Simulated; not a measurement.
# Pd2H8Rb4, r2SCAN: a self-consistent calculation at fixed positions

Program: an electronic-structure code (development build), plane waves with its own PAW datasets. The cell is strained, with displaced atoms. It was generated, and needn't be a real material.

## Input

Lengths are in Å, energies in eV and positions fractional. Keys for the starting density, mixing and convergence are left out.

```yaml
crystal:
  lattice:
    - [5.749551, -0.017014, -0.003708]
    - [-0.017014, 5.647499, -0.007455]
    - [-0.005406, -0.010868, 8.317746]
  atoms:
    - { symbol: Pd, position: [0.997639, 0.995938, 0.000963] }
    - { symbol: Pd, position: [0.507144, 0.495224, 0.496161] }
    - { symbol: H, position: [0.202577, 0.204372, 0.999708] }
    - { symbol: H, position: [0.304689, 0.706309, 0.49887] }
    - { symbol: H, position: [0.791665, 0.79598, 0.99886] }
    - { symbol: H, position: [0.701994, 0.297072, 0.501163] }
    - { symbol: H, position: [0.002937, 0.995061, 0.20045] }
    - { symbol: H, position: [0.499798, 0.503443, 0.692545] }
    - { symbol: H, position: [0.504137, 0.50267, 0.301609] }
    - { symbol: H, position: [0.004657, 0.997046, 0.800466] }
    - { symbol: Rb, position: [0.999615, 0.499468, 0.254309] }
    - { symbol: Rb, position: [0.001683, 0.50056, 0.752234] }
    - { symbol: Rb, position: [0.498533, 0.997614, 0.252573] }
    - { symbol: Rb, position: [0.500255, 0.996252, 0.74738] }
kpoints:
  mp_grid: { grid: [3, 3, 2], shift: [0.5, 0.0, 0.0] }
magnetization:
  spin_polarized: false
scf:
  occupations: { method: fermi_dirac, width: 0.038 }
  lower_state_search: "off"
hamiltonian:
  pseudopotentials: { kind: paw }
  xc: r2scan
basis:
  ecutwfc: 500
```

## Result

- Free energy: -27215.7015 eV per cell, -1943.9787 eV per atom (its zero depends on the PAW datasets)
- Energy extrapolated to zero smearing: -27215.7015 eV per cell
- Valence electrons: 80
- k-points at the start of the run: 10
- Spin: not polarised

Electrons near each atom are the smooth valence density's integral over a sphere (radii in Å: Pd 1.40, H 0.66, Rb 1.40). The spheres may overlap, only waves up to 11 Å⁻¹ are summed, and the values aren't ionic charges.

| Atom | Electrons |
|---|---|
| Pd 1 | 17.70 |
| Pd 2 | 17.78 |
| H 3 | 0.68 |
| H 4 | 0.68 |
| H 5 | 0.70 |
| H 6 | 0.72 |
| H 7 | 0.69 |
| H 8 | 0.70 |
| H 9 | 0.71 |
| H 10 | 0.69 |
| Rb 11 | 7.48 |
| Rb 12 | 7.48 |
| Rb 13 | 7.48 |
| Rb 14 | 7.48 |

Long-wave Fourier components of the smooth valence density, as its integral over the cell times exp(-iG·r), in electrons:

| h k l | d, Å | Re | Im |
|---|---|---|---|
| 0 0 1 | 8.318 | -0.41 | -0.53 |
| 1 0 0 | 5.750 | -0.07 | 0.84 |
| 0 1 0 | 5.647 | 0.00 | 0.29 |
| 1 0 -1 | 4.732 | 32.5 | -0.76 |
| 1 0 1 | 4.727 | 32.5 | -0.19 |
| 0 1 -1 | 4.678 | 32.2 | 0.54 |
| 0 1 1 | 4.667 | 31.9 | 1.10 |
| 0 0 2 | 4.159 | 5.98 | 0.96 |
| 1 -1 0 | 4.041 | 9.33 | -1.02 |
| 1 1 0 | 4.017 | 9.33 | 0.02 |
| 1 -1 1 | 3.636 | 3.25 | 0.44 |
| 1 -1 -1 | 3.633 | 3.60 | 1.24 |
| 1 1 -1 | 3.621 | -2.92 | 1.21 |
| 1 1 1 | 3.613 | -3.15 | 0.37 |

This state isn't known to be the ground state.
